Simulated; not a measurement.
# OSH2, HSE06: a self-consistent calculation at fixed positions

Program: an electronic-structure code (development build), plane waves with its own PAW datasets. The system is an isolated atom, molecule or cluster in a periodic box.

## Input

Lengths are in Å, energies in eV and positions fractional. Keys for the starting density, mixing and convergence are left out.

```yaml
crystal:
  lattice:
    - [10.406664, 0.0, 0.0]
    - [0.0, 10.107379, 0.0]
    - [0.0, 0.0, 10.991482]
  atoms:
    - { symbol: O, position: [0.497625469, 0.485596219, 0.598868396] }
    - { symbol: S, position: [0.421585365, 0.445050318, 0.464092048] }
    - { symbol: H, position: [0.578414635, 0.434068743, 0.600845699] }
    - { symbol: H, position: [0.465117399, 0.565931257, 0.399154301] }
kpoints:
  mp_grid: { grid: [1, 1, 1], shift: [0, 0, 0] }
magnetization:
  spin_polarized: false
scf:
  occupations: { method: gaussian, width: 0.021 }
hamiltonian:
  pseudopotentials: { kind: paw }
  xc: hse06
basis:
  ecutwfc: 420
```

## Result

- Free energy: -1500.0920 eV per cell, -375.0230 eV per atom (its zero depends on the PAW datasets)
- Valence electrons: 14
- k-points at the start of the run: 1
- Spin: not polarised

Electrons near each atom are the smooth valence density's integral over a sphere (radii in Å: O 0.95, S 1.32, H 0.66). The spheres may overlap, only waves up to 11 Å⁻¹ are summed, and the values aren't ionic charges.

| Atom | Electrons |
|---|---|
| O 1 | 5.83 |
| S 2 | 5.56 |
| H 3 | 1.00 |
| H 4 | 0.65 |

Long-wave Fourier components of the smooth valence density, as its integral over the cell times exp(-iG·r), in electrons:

| h k l | d, Å | Re | Im |
|---|---|---|---|
| 0 0 1 | 10.992 | -11.8 | 2.20 |
| 1 0 0 | 10.407 | -12.5 | -2.60 |
| 0 1 0 | 10.107 | -12.8 | -2.37 |
| 1 0 1 | 7.557 | 9.72 | 0.09 |
| 1 0 -1 | 7.557 | 11.2 | 4.69 |
| 0 1 1 | 7.440 | 11.0 | -0.17 |
| 0 1 -1 | 7.440 | 10.5 | 4.36 |
| 1 1 0 | 7.250 | 10.9 | 4.29 |
| 1 -1 0 | 7.250 | 12.1 | 0.27 |
| 1 1 1 | 6.052 | -8.58 | -1.36 |
| 1 1 -1 | 6.052 | -9.40 | -6.37 |
| 1 -1 1 | 6.052 | -9.27 | 1.84 |
| 1 -1 -1 | 6.052 | -11.1 | -2.49 |
| 0 0 2 | 5.496 | 6.42 | -3.11 |

This state isn't known to be the ground state.
